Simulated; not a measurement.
# Ce2O2Br2, r2SCAN: a self-consistent calculation at fixed positions

Program: an electronic-structure code (development build), plane waves with its own PAW datasets. The cell is a known structure type with other elements put in, at an estimated volume. It was generated, and needn't be a real material.

## Input

Lengths are in Å, energies in eV and positions fractional. Keys for the starting density, mixing and convergence are left out.

```yaml
crystal:
  lattice:
    - [4.07867772, 0.0, 0.0]
    - [0.0, 4.07867772, 0.0]
    - [0.0, 0.0, 7.24125121]
  atoms:
    - { symbol: Ce, position: [0.0, 0.5, 0.164] }
    - { symbol: Ce, position: [0.5, 0.0, 0.836] }
    - { symbol: O, position: [0.0, 0.0, 0.0] }
    - { symbol: O, position: [0.5, 0.5, 0.0] }
    - { symbol: Br, position: [0.0, 0.5, 0.635] }
    - { symbol: Br, position: [0.5, 0.0, 0.365] }
kpoints:
  mp_grid: { grid: [5, 5, 3], shift: [0.0, 0.0, 0.5] }
magnetization:
  spin_polarized: true
scf:
  occupations: { method: fermi_dirac }
hamiltonian:
  pseudopotentials: { kind: paw }
  xc: r2scan
basis:
  ecutwfc: 500
```

## Result

- Free energy: -19916.2680 eV per cell, -3319.3780 eV per atom (its zero depends on the PAW datasets)
- Energy extrapolated to zero smearing: -19916.2532 eV per cell
- Valence electrons: 50
- k-points at the start of the run: 38 (the crystal's symmetry wasn't imposed)
- Spin: collinear
- Total spin moment of the cell: about 2.0 μB

Electrons near each atom are the smooth valence density's integral over a sphere (radii in Å: Ce 1.40, O 0.95, Br 1.40). The spheres may overlap, only waves up to 11 Å⁻¹ are summed, and the values aren't ionic charges. The spin moments are the program's own, from other spheres that don't overlap.

| Atom | Electrons | Spin moment, μB |
|---|---|---|
| Ce 1 | 9.36 | 0.93 |
| Ce 2 | 9.36 | 0.93 |
| O 3 | 5.76 | -0.02 |
| O 4 | 5.76 | -0.02 |
| Br 5 | 6.18 | -0.01 |
| Br 6 | 6.18 | -0.01 |

Long-wave Fourier components of the smooth valence density, as its integral over the cell times exp(-iG·r), in electrons:

| h k l | d, Å | Re | Im |
|---|---|---|---|
| 0 0 1 | 7.241 | 13.7 | 0.00 |
| 0 0 2 | 3.621 | 3.51 | 0.00 |
| 0 1 1 | 3.554 | 0.00 | 4.40 |
| 0 1 -1 | 3.554 | 0.00 | -4.40 |
| 1 0 1 | 3.554 | 0.00 | -4.38 |
| 1 0 -1 | 3.554 | 0.00 | 4.38 |
| 1 1 0 | 2.884 | -5.09 | 0.00 |
| 1 -1 0 | 2.884 | -5.09 | 0.00 |
| 0 1 2 | 2.708 | 0.00 | 11.4 |
| 0 1 -2 | 2.708 | 0.00 | -11.4 |
| 1 0 2 | 2.708 | 0.00 | -11.5 |
| 1 0 -2 | 2.708 | 0.00 | 11.5 |
| 1 1 1 | 2.679 | 7.60 | 0.00 |
| 1 1 -1 | 2.679 | 7.60 | 0.00 |

This state isn't known to be the ground state. An open f shell has many self-consistent states, and a run often ends in a higher one.
